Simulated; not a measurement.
# SBeO4, r2SCAN: a self-consistent calculation at fixed positions

Program: an electronic-structure code (development build), plane waves with its own PAW datasets. The cell matches entry 1528540 of the Crystallography Open Database, at 0.985 times its volume per atom.

## Input

Lengths are in Å, energies in eV and positions fractional. Keys for the starting density, mixing and convergence are left out.

```yaml
crystal:
  lattice:
    - [0.0, 4.467955, 0.0]
    - [4.467955, 0.0, 0.0]
    - [2.233977, 2.233977, -3.433061]
  atoms:
    - { symbol: S, position: [0.0, 0.0, 0.0] }
    - { symbol: Be, position: [0.75, 0.25, 0.5] }
    - { symbol: O, position: [0.364, 0.002, 0.74] }
    - { symbol: O, position: [0.998, 0.104, 0.26] }
    - { symbol: O, position: [0.896, 0.258, 0.74] }
    - { symbol: O, position: [0.742, 0.636, 0.26] }
kpoints:
  mp_grid: { grid: [5, 5, 5], shift: [0.0, 0.0, 0.5] }
magnetization:
  spin_polarized: false
scf:
  occupations: { method: fermi_dirac }
  lower_state_search: "off"
hamiltonian:
  pseudopotentials: { kind: paw }
  xc: r2scan
basis:
  ecutwfc: 500
```

## Result

- Free energy: -3274.6797 eV per cell, -545.7799 eV per atom (its zero depends on the PAW datasets)
- Energy extrapolated to zero smearing: -3274.6797 eV per cell
- Valence electrons: 32
- k-points at the start of the run: 21
- Spin: not polarised

Electrons near each atom are the smooth valence density's integral over a sphere (radii in Å: S 1.32, Be 1.31, O 0.95). The spheres may overlap, only waves up to 11 Å⁻¹ are summed, and the values aren't ionic charges.

| Atom | Electrons |
|---|---|
| S 1 | 9.88 |
| Be 2 | 5.49 |
| O 3 | 6.04 |
| O 4 | 6.04 |
| O 5 | 6.04 |
| O 6 | 6.04 |

Long-wave Fourier components of the smooth valence density, as its integral over the cell times exp(-iG·r), in electrons:

| h k l | d, Å | Re | Im |
|---|---|---|---|
| 1 0 0 | 3.745 | 8.42 | 5.06 |
| 0 1 0 | 3.745 | 8.42 | -5.06 |
| 0 1 1 | 3.745 | 8.42 | 5.06 |
| 1 0 1 | 3.745 | 8.42 | -5.06 |
| 0 0 1 | 3.433 | 0.84 | 0.00 |
| 1 1 1 | 3.159 | 3.12 | 0.00 |
| 1 -1 0 | 3.159 | 3.12 | 0.00 |
| 1 1 0 | 2.325 | 1.37 | -10.5 |
| 1 -1 1 | 2.325 | 1.37 | -10.5 |
| 1 -1 -1 | 2.325 | 1.37 | 10.5 |
| 1 1 2 | 2.325 | 1.37 | 10.5 |
| 0 2 1 | 2.234 | -5.78 | 0.00 |
| 2 0 1 | 2.234 | -5.78 | 0.00 |
| 0 1 -1 | 2.037 | -3.10 | -2.33 |

This state isn't known to be the ground state.
